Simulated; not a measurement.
# Sm3Ni3Al3, a composed functional: a self-consistent calculation at fixed positions

Program: an electronic-structure code (development build), plane waves with its own PAW datasets. The cell is a known structure type with other elements put in, then strained and with its atoms displaced. It was generated, and needn't be a real material.

## Input

Lengths are in Å, energies in eV and positions fractional. Keys for the starting density, mixing and convergence are left out.

```yaml
crystal:
  lattice:
    - [3.766542, 6.096759, 0.099038]
    - [-3.507751, 5.947345, 0.225604]
    - [-0.069723, 0.103253, 3.99825]
  atoms:
    - { symbol: Sm, position: [0.413271, 0.579018, 0.01626] }
    - { symbol: Sm, position: [0.595815, 0.992243, 0.006512] }
    - { symbol: Sm, position: [0.997386, 0.421656, 0.99127] }
    - { symbol: Ni, position: [0.005275, 0.993756, 0.005357] }
    - { symbol: Al, position: [0.757886, 0.247298, 0.501354] }
    - { symbol: Al, position: [0.239503, 0.995149, 0.5025] }
    - { symbol: Al, position: [0.990596, 0.765061, 0.504311] }
    - { symbol: Ni, position: [0.32591, 0.330842, 0.489175] }
    - { symbol: Ni, position: [0.658623, 0.673433, 0.51425] }
kpoints:
  mp_grid: { grid: [3, 3, 5], shift: [0.5, 0.5, 0.5] }
magnetization:
  spin_polarized: false
scf:
  occupations: { method: fermi_dirac }
  lower_state_search: standard
hamiltonian:
  pseudopotentials: { kind: paw }
  xc: { exchange: r2scan, correlation: pbe }
basis:
  ecutwfc: 500
```

## Result

- Free energy: -43915.2067 eV per cell, -4879.4674 eV per atom (its zero depends on the PAW datasets)
- Energy extrapolated to zero smearing: -43914.9373 eV per cell
- Valence electrons: 111
- k-points at the start of the run: 23
- Spin: not polarised

Electrons near each atom are the smooth valence density's integral over a sphere (radii in Å: Sm 1.40, Ni 1.38, Al 1.40). The spheres may overlap, only waves up to 11 Å⁻¹ are summed, and the values aren't ionic charges.

| Atom | Electrons |
|---|---|
| Sm 1 | 13.77 |
| Sm 2 | 13.75 |
| Sm 3 | 13.73 |
| Ni 4 | 17.67 |
| Al 5 | 2.06 |
| Al 6 | 2.09 |
| Al 7 | 2.14 |
| Ni 8 | 17.59 |
| Ni 9 | 17.62 |

Long-wave Fourier components of the smooth valence density, as its integral over the cell times exp(-iG·r), in electrons:

| h k l | d, Å | Re | Im |
|---|---|---|---|
| 1 0 0 | 6.341 | -6.86 | -0.37 |
| 0 1 0 | 6.102 | -7.04 | 1.63 |
| 1 1 0 | 6.012 | -8.10 | 0.60 |
| 0 0 1 | 3.992 | 13.7 | -1.10 |
| 1 -1 0 | 3.633 | 31.4 | 18.5 |
| 2 1 0 | 3.576 | 30.1 | -16.1 |
| 1 2 0 | 3.447 | 30.6 | 17.0 |
| 0 1 1 | 3.433 | 18.7 | 0.28 |
| 1 1 1 | 3.411 | 24.1 | -0.24 |
| 1 0 -1 | 3.384 | 23.8 | -0.17 |
| 1 0 1 | 3.373 | 19.2 | 1.82 |
| 0 1 -1 | 3.255 | 21.1 | 1.42 |
| 1 1 -1 | 3.246 | 19.1 | 3.05 |
| 2 0 0 | 3.171 | 16.1 | -2.37 |

This state isn't known to be the ground state.
